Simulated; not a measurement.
# LuP, a composed functional: a self-consistent calculation at fixed positions

Program: an electronic-structure code (development build), plane waves with its own PAW datasets. The cell is a known structure type with other elements put in, at an estimated volume, with no exact symmetry. It was generated, and needn't be a real material.

## Input

Lengths are in Å, energies in eV and positions fractional. Keys for the starting density, mixing and convergence are left out.

```yaml
crystal:
  lattice:
    - [-0.00707023, 2.77555619, 2.79765155]
    - [2.76998393, -0.00348821, 2.79406852]
    - [2.75380783, 2.75579807, 0.01268789]
  atoms:
    - { symbol: Lu, position: [0.013497, 0.016823, 0.977944] }
    - { symbol: P, position: [0.494116, 0.505357, 0.501741] }
kpoints:
  mp_grid: { grid: [6, 6, 6], shift: [0.0, 0.0, 0.5] }
magnetization:
  spin_polarized: false
scf:
  occupations: { method: gaussian, width: 0.0196 }
  lower_state_search: "off"
hamiltonian:
  pseudopotentials: { kind: paw }
  xc: { exchange: pbe, correlation: none }
basis:
  ecutwfc: 420
```

## Result

- Free energy: -15359.4259 eV per cell, -7679.7130 eV per atom (its zero depends on the PAW datasets)
- Energy extrapolated to zero smearing: -15359.4259 eV per cell
- Valence electrons: 30
- k-points at the start of the run: 108
- Spin: not polarised

Electrons near each atom are the smooth valence density's integral over a sphere (radii in Å: Lu 1.40, P 1.39). The spheres may overlap, only waves up to 11 Å⁻¹ are summed, and the values aren't ionic charges.

| Atom | Electrons |
|---|---|
| Lu 1 | 22.88 |
| P 2 | 4.75 |

Long-wave Fourier components of the smooth valence density, as its integral over the cell times exp(-iG·r), in electrons:

| h k l | d, Å | Re | Im |
|---|---|---|---|
| 1 0 0 | 3.215 | 15.6 | -1.60 |
| 0 1 0 | 3.209 | 15.5 | -1.81 |
| 1 1 1 | 3.204 | 15.6 | -0.91 |
| 0 0 1 | 3.184 | 15.4 | 2.49 |
| 1 1 0 | 2.789 | 17.7 | -3.09 |
| 1 0 1 | 2.767 | 17.9 | 0.92 |
| 0 1 1 | 2.765 | 17.9 | 0.46 |
| 2 1 1 | 1.970 | 12.5 | -1.67 |
| 1 2 1 | 1.967 | 12.4 | -1.94 |
| 1 -1 0 | 1.964 | 12.5 | 0.28 |
| 1 0 -1 | 1.961 | 12.2 | -2.70 |
| 0 1 -1 | 1.959 | 12.1 | -2.97 |
| 1 1 2 | 1.948 | 12.4 | 1.05 |
| 2 2 1 | 1.683 | 10.0 | -2.45 |

This state isn't known to be the ground state.
